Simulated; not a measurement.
# InAg, r2SCAN: a self-consistent calculation at fixed positions

Program: an electronic-structure code (development build), plane waves with its own PAW datasets. The cell is a known structure type with other elements put in, at an estimated volume. It was generated, and needn't be a real material.

## Input

Lengths are in Å, energies in eV and positions fractional. Keys for the starting density, mixing and convergence are left out.

```yaml
crystal:
  lattice:
    - [3.643747, 0.0, 0.0]
    - [0.0, 3.643747, 0.0]
    - [0.0, 0.0, 3.643747]
  atoms:
    - { symbol: In, position: [0.0, 0.0, 0.0] }
    - { symbol: Ag, position: [0.5, 0.5, 0.5] }
kpoints:
  mp_grid: { grid: [5, 5, 5], shift: [0.5, 0.5, 0.5] }
magnetization:
  spin_polarized: false
scf:
  occupations: { method: cold, width: 0.0111 }
  lower_state_search: "off"
hamiltonian:
  pseudopotentials: { kind: paw }
  xc: r2scan
basis:
  ecutwfc: 500
```

## Result

- Free energy: -13215.3987 eV per cell, -6607.6994 eV per atom (its zero depends on the PAW datasets)
- Energy extrapolated to zero smearing: -13215.3986 eV per cell
- Valence electrons: 32
- k-points at the start of the run: 10
- Spin: not polarised

Electrons near each atom are the smooth valence density's integral over a sphere (radii in Å: In 1.40, Ag 1.40). The spheres may overlap, only waves up to 11 Å⁻¹ are summed, and the values aren't ionic charges.

| Atom | Electrons |
|---|---|
| In 1 | 11.31 |
| Ag 2 | 17.92 |

Long-wave Fourier components of the smooth valence density, as its integral over the cell times exp(-iG·r), in electrons:

| h k l | d, Å | Re | Im |
|---|---|---|---|
| 0 0 1 | 3.644 | -5.50 | 0.00 |
| 0 1 0 | 3.644 | -5.50 | 0.00 |
| 1 0 0 | 3.644 | -5.50 | 0.00 |
| 0 1 1 | 2.576 | 17.6 | 0.00 |
| 0 1 -1 | 2.576 | 17.6 | 0.00 |
| 1 0 1 | 2.576 | 17.6 | 0.00 |
| 1 0 -1 | 2.576 | 17.6 | 0.00 |
| 1 1 0 | 2.576 | 17.6 | 0.00 |
| 1 -1 0 | 2.576 | 17.6 | 0.00 |
| 1 1 1 | 2.104 | -3.86 | 0.00 |
| 1 1 -1 | 2.104 | -3.86 | 0.00 |
| 1 -1 1 | 2.104 | -3.86 | 0.00 |
| 1 -1 -1 | 2.104 | -3.86 | 0.00 |
| 0 0 2 | 1.822 | 11.5 | 0.00 |

This state isn't known to be the ground state.
